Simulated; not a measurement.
# Cl4Se4Hg6, r2SCAN: a self-consistent calculation at fixed positions

Program: an electronic-structure code (development build), plane waves with its own PAW datasets. The cell is a known structure type with other elements put in, then strained and with its atoms displaced. It was generated, and needn't be a real material.

## Input

Lengths are in Å, energies in eV and positions fractional. Keys for the starting density, mixing and convergence are left out.

```yaml
crystal:
  lattice:
    - [-4.501838, 4.302765, 4.467671]
    - [4.338399, -4.492049, 4.493515]
    - [4.466065, 4.456276, -4.656954]
  atoms:
    - { symbol: Cl, position: [0.068407, 0.107081, 0.10774] }
    - { symbol: Cl, position: [0.526275, 0.99681, 0.430719] }
    - { symbol: Cl, position: [0.471102, 0.524561, 0.03078] }
    - { symbol: Cl, position: [0.980876, 0.39961, 0.45966] }
    - { symbol: Se, position: [0.561893, 0.593308, 0.563275] }
    - { symbol: Se, position: [0.457542, 0.951857, 0.894602] }
    - { symbol: Se, position: [0.903739, 0.502535, 0.981481] }
    - { symbol: Se, position: [0.039394, 0.936861, 0.511416] }
    - { symbol: Hg, position: [0.213321, 0.547229, 0.271876] }
    - { symbol: Hg, position: [0.772304, 0.972272, 0.175463] }
    - { symbol: Hg, position: [0.316917, 0.248263, 0.557911] }
    - { symbol: Hg, position: [0.135195, 0.702288, 0.892191] }
    - { symbol: Hg, position: [0.548565, 0.277791, 0.230586] }
    - { symbol: Hg, position: [0.959084, 0.191205, 0.767049] }
kpoints:
  mp_grid: { grid: [3, 3, 3], shift: [0.5, 0.5, 0.5] }
magnetization:
  spin_polarized: false
scf:
  occupations: { method: cold, width: 0.1361 }
  lower_state_search: "off"
hamiltonian:
  pseudopotentials: { kind: paw }
  xc: r2scan
basis:
  ecutwfc: 500
```

## Result

- Free energy: -109219.5191 eV per cell, -7801.3942 eV per atom (its zero depends on the PAW datasets)
- Energy extrapolated to zero smearing: -109219.5191 eV per cell
- Valence electrons: 212
- k-points at the start of the run: 14
- Spin: not polarised

Electrons near each atom are the smooth valence density's integral over a sphere (radii in Å: Cl 1.28, Se 1.40, Hg 1.40). The spheres may overlap, only waves up to 11 Å⁻¹ are summed, and the values aren't ionic charges.

| Atom | Electrons |
|---|---|
| Cl 1 | 6.28 |
| Cl 2 | 6.20 |
| Cl 3 | 6.19 |
| Cl 4 | 6.25 |
| Se 5 | 14.91 |
| Se 6 | 15.03 |
| Se 7 | 15.11 |
| Se 8 | 14.98 |
| Hg 9 | 18.59 |
| Hg 10 | 18.55 |
| Hg 11 | 18.55 |
| Hg 12 | 18.59 |
| Hg 13 | 18.49 |
| Hg 14 | 18.49 |

Long-wave Fourier components of the smooth valence density, as its integral over the cell times exp(-iG·r), in electrons:

| h k l | d, Å | Re | Im |
|---|---|---|---|
| 0 1 -1 | 6.397 | 4.04 | 11.2 |
| 1 0 -1 | 6.394 | 1.57 | -4.58 |
| 1 -1 0 | 6.235 | -3.84 | 11.2 |
| 0 0 1 | 6.177 | 4.08 | -7.64 |
| 0 1 0 | 6.162 | -0.64 | -14.5 |
| 1 0 0 | 6.128 | 9.09 | -14.8 |
| 1 1 -1 | 4.475 | -54.5 | 6.69 |
| 1 -1 -1 | 4.400 | -51.5 | 4.39 |
| 1 -1 1 | 4.376 | -42.5 | 2.50 |
| 1 1 -2 | 3.725 | -23.6 | -22.4 |
| 1 0 -2 | 3.659 | -17.2 | -21.3 |
| 0 1 -2 | 3.652 | 14.8 | 25.4 |
| 0 2 -1 | 3.643 | -1.25 | 21.8 |
| 1 -2 1 | 3.630 | -18.0 | -11.2 |

This state isn't known to be the ground state.
